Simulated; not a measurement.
# NiI6, PBE: a self-consistent calculation at fixed positions

Program: an electronic-structure code (development build), plane waves with its own PAW datasets. The system is an isolated atom, molecule or cluster in a periodic box.

## Input

Lengths are in Å, energies in eV and positions fractional. Keys for the starting density, mixing and convergence are left out.

```yaml
crystal:
  lattice:
    - [16.030777, 0.0, 0.0]
    - [0.0, 16.213963, 0.0]
    - [0.0, 0.0, 15.126202]
  atoms:
    - { symbol: Ni, position: [0.496256874, 0.503060739, 0.503264756], spin: 2 }
    - { symbol: I, position: [0.5301704, 0.633942065, 0.600359209] }
    - { symbol: I, position: [0.370240935, 0.468964031, 0.605725881] }
    - { symbol: I, position: [0.476573852, 0.366057935, 0.409698012] }
    - { symbol: I, position: [0.629759065, 0.538026736, 0.407424902] }
    - { symbol: I, position: [0.591054643, 0.420309168, 0.60761797] }
    - { symbol: I, position: [0.404337101, 0.585254142, 0.39238203] }
kpoints:
  mp_grid: { grid: [1, 1, 1], shift: [0.0, 0.0, 0.0] }
magnetization:
  spin_polarized: true
scf:
  occupations: { method: fermi_dirac }
hamiltonian:
  pseudopotentials: { kind: paw }
  xc: pbe
basis:
  ecutwfc: 420
```

## Result

- Free energy: -50915.8106 eV per cell, -7273.6872 eV per atom (its zero depends on the PAW datasets)
- Energy extrapolated to zero smearing: -50915.6087 eV per cell
- Valence electrons: 120
- k-points at the start of the run: 1
- Spin: collinear
- Total spin moment of the cell: about 0.4 μB

Electrons near each atom are the smooth valence density's integral over a sphere (radii in Å: Ni 1.38, I 1.40). The spheres may overlap, only waves up to 11 Å⁻¹ are summed, and the values aren't ionic charges. The spin moments are the program's own, from other spheres that don't overlap.

| Atom | Electrons | Spin moment, μB |
|---|---|---|
| Ni 1 | 17.55 | -0.01 |
| I 2 | 14.97 | 0.04 |
| I 3 | 14.98 | 0.03 |
| I 4 | 14.97 | 0.04 |
| I 5 | 14.97 | 0.04 |
| I 6 | 14.98 | 0.04 |
| I 7 | 14.99 | 0.04 |

Long-wave Fourier components of the smooth valence density, as its integral over the cell times exp(-iG·r), in electrons:

| h k l | d, Å | Re | Im |
|---|---|---|---|
| 0 1 0 | 16.214 | -101 | 1.57 |
| 1 0 0 | 16.031 | -101 | -0.15 |
| 0 0 1 | 15.126 | -97.9 | 2.32 |
| 1 1 0 | 11.400 | 84.0 | -0.74 |
| 1 -1 0 | 11.400 | 84.5 | 1.30 |
| 0 1 1 | 11.060 | 83.5 | -3.27 |
| 0 1 -1 | 11.060 | 82.6 | 1.21 |
| 1 0 1 | 11.002 | 82.5 | -2.32 |
| 1 0 -1 | 11.002 | 83.5 | 1.73 |
| 1 1 1 | 9.104 | -68.6 | 2.11 |
| 1 1 -1 | 9.104 | -69.8 | -0.60 |
| 1 -1 1 | 9.104 | -74.0 | 2.08 |
| 1 -1 -1 | 9.104 | -66.4 | -2.82 |
| 0 2 0 | 8.107 | 57.9 | -2.47 |

This state isn't known to be the ground state.
